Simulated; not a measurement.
# AgCd2TiF4K2Cu, PBEsol: a self-consistent calculation at fixed positions

Program: an electronic-structure code (development build), plane waves with its own PAW datasets. The cell is a stack of two films. It was generated, and needn't be a real material.

## Input

Lengths are in Å, energies in eV and positions fractional. Keys for the starting density, mixing and convergence are left out.

```yaml
crystal:
  lattice:
    - [4.182815, 0.002248, -0.03204]
    - [0.002248, 4.132163, -0.010221]
    - [-0.086135, -0.027477, 10.952168]
  atoms:
    - { symbol: Ag, position: [0.494314, 0.483682, 0.093035] }
    - { symbol: Cd, position: [0.492206, 0.974928, 0.269339] }
    - { symbol: Cd, position: [0.001997, 0.48693, 0.266939] }
    - { symbol: Ti, position: [0.003173, 0.973188, 0.087243] }
    - { symbol: F, position: [0.720334, 0.803647, 0.693848] }
    - { symbol: F, position: [0.217083, 0.289832, 0.688116] }
    - { symbol: K, position: [0.233099, 0.800256, 0.859834] }
    - { symbol: K, position: [0.220175, 0.804637, 0.525452] }
    - { symbol: Cu, position: [0.708461, 0.287534, 0.691161] }
    - { symbol: F, position: [0.714872, 0.295509, 0.51528] }
    - { symbol: F, position: [0.712873, 0.299774, 0.867009] }
kpoints:
  mp_grid: { grid: [4, 4, 2], shift: [0.5, 0.5, 0.0] }
magnetization:
  spin_polarized: false
scf:
  occupations: { method: fermi_dirac }
  lower_state_search: "off"
hamiltonian:
  pseudopotentials: { kind: paw }
  xc: pbesol
basis:
  ecutwfc: 420
```

## Result

- Free energy: -39187.6679 eV per cell, -3562.5153 eV per atom (its zero depends on the PAW datasets)
- Energy extrapolated to zero smearing: -39187.5494 eV per cell
- Valence electrons: 136
- k-points at the start of the run: 16
- Spin: not polarised

Electrons near each atom are the smooth valence density's integral over a sphere (radii in Å: Ag 1.40, Cd 1.40, Ti 1.40, F 0.96, K 1.40, Cu 1.40). The spheres may overlap, only waves up to 11 Å⁻¹ are summed, and the values aren't ionic charges.

| Atom | Electrons |
|---|---|
| Ag 1 | 18.17 |
| Cd 2 | 18.85 |
| Cd 3 | 18.86 |
| Ti 4 | 10.66 |
| F 5 | 6.69 |
| F 6 | 6.68 |
| K 7 | 7.86 |
| K 8 | 7.84 |
| Cu 9 | 18.90 |
| F 10 | 6.66 |
| F 11 | 6.65 |

Long-wave Fourier components of the smooth valence density, as its integral over the cell times exp(-iG·r), in electrons:

| h k l | d, Å | Re | Im |
|---|---|---|---|
| 0 0 1 | 10.951 | 3.75 | -10.6 |
| 0 0 2 | 5.476 | -34.2 | -26.9 |
| 1 0 0 | 4.182 | -11.3 | 13.5 |
| 0 1 0 | 4.132 | -9.29 | -14.6 |
| 1 0 -1 | 3.928 | 11.4 | -5.08 |
| 1 0 1 | 3.887 | -18.8 | -6.46 |
| 0 1 -1 | 3.872 | -19.4 | 4.61 |
| 0 1 1 | 3.860 | 10.6 | 6.64 |
| 0 0 3 | 3.650 | 10.3 | 4.64 |
| 1 0 -2 | 3.349 | -7.65 | -16.3 |
| 0 1 -2 | 3.306 | 10.2 | 1.05 |
| 1 0 2 | 3.299 | 8.85 | -2.90 |
| 0 1 2 | 3.291 | -9.15 | 16.3 |
| 1 1 0 | 2.941 | 17.2 | -2.06 |

This state isn't known to be the ground state.
